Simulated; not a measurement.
# Pt7Sb4Sm3, PBE: a self-consistent calculation at fixed positions

Program: an electronic-structure code (development build), plane waves with its own PAW datasets. The cell is strained, with displaced atoms. It was generated, and needn't be a real material.

## Input

Lengths are in Å, energies in eV and positions fractional. Keys for the starting density, mixing and convergence are left out.

```yaml
crystal:
  lattice:
    - [0.004661, 4.289318, 0.003217]
    - [8.201011, -2.135712, 0.006247]
    - [-1.744437, 2.136702, -8.033414]
  atoms:
    - { symbol: Pt, position: [0.006359, 0.708303, 0.684817] }
    - { symbol: Pt, position: [0.986145, 0.285854, 0.334448] }
    - { symbol: Sb, position: [0.182342, 0.332219, 0.97005] }
    - { symbol: Sb, position: [0.79955, 0.672994, 0.025111] }
    - { symbol: Pt, position: [0.385741, 0.607663, 0.84872] }
    - { symbol: Pt, position: [0.627194, 0.401776, 0.158914] }
    - { symbol: Sm, position: [0.188843, 0.669435, 0.321931] }
    - { symbol: Sm, position: [0.799647, 0.330851, 0.685323] }
    - { symbol: Pt, position: [0.514607, 0.494643, 0.50316] }
    - { symbol: Sm, position: [0.50357, 0.992805, 0.988916] }
    - { symbol: Sb, position: [0.370822, 0.129435, 0.401116] }
    - { symbol: Sb, position: [0.618601, 0.858878, 0.590306] }
    - { symbol: Pt, position: [0.162301, 0.05994, 0.740077] }
    - { symbol: Pt, position: [0.810481, 0.922277, 0.24986] }
kpoints:
  mp_grid: { grid: [5, 3, 3], shift: [0.5, 0.0, 0.0] }
magnetization:
  spin_polarized: false
scf:
  occupations: { method: fermi_dirac }
  lower_state_search: "off"
hamiltonian:
  pseudopotentials: { kind: paw }
  xc: pbe
basis:
  ecutwfc: 420
```

## Result

- Free energy: -138330.2977 eV per cell, -9880.7356 eV per atom (its zero depends on the PAW datasets)
- Energy extrapolated to zero smearing: -138329.0565 eV per cell
- Valence electrons: 234
- k-points at the start of the run: 23
- Spin: not polarised

Electrons near each atom are the smooth valence density's integral over a sphere (radii in Å: Pt 1.40, Sb 1.40, Sm 1.40). The spheres may overlap, only waves up to 11 Å⁻¹ are summed, and the values aren't ionic charges.

| Atom | Electrons |
|---|---|
| Pt 1 | 17.13 |
| Pt 2 | 17.10 |
| Sb 3 | 13.35 |
| Sb 4 | 13.50 |
| Pt 5 | 17.26 |
| Pt 6 | 17.13 |
| Sm 7 | 13.77 |
| Sm 8 | 13.79 |
| Pt 9 | 16.98 |
| Sm 10 | 13.68 |
| Sb 11 | 13.26 |
| Sb 12 | 13.26 |
| Pt 13 | 17.08 |
| Pt 14 | 17.14 |

Long-wave Fourier components of the smooth valence density, as its integral over the cell times exp(-iG·r), in electrons:

| h k l | d, Å | Re | Im |
|---|---|---|---|
| 0 0 1 | 8.033 | -7.41 | 1.84 |
| 0 1 0 | 8.014 | -15.8 | 3.31 |
| 0 1 -1 | 6.397 | 12.3 | 2.75 |
| 0 1 1 | 5.151 | -18.1 | 3.09 |
| 1 0 0 | 4.070 | -5.15 | 4.19 |
| 1 -1 1 | 4.064 | 8.97 | 2.99 |
| 0 0 2 | 4.017 | -14.1 | 3.38 |
| 0 2 0 | 4.007 | -0.73 | 2.76 |
| 1 0 1 | 3.960 | 13.2 | 1.62 |
| 1 -1 0 | 3.959 | 13.3 | -0.17 |
| 0 1 -2 | 3.944 | -24.8 | -1.93 |
| 0 2 -1 | 3.937 | -13.3 | -0.52 |
| 1 0 -1 | 3.372 | -18.6 | -0.70 |
| 1 1 0 | 3.369 | -3.32 | -4.39 |

This state isn't known to be the ground state.
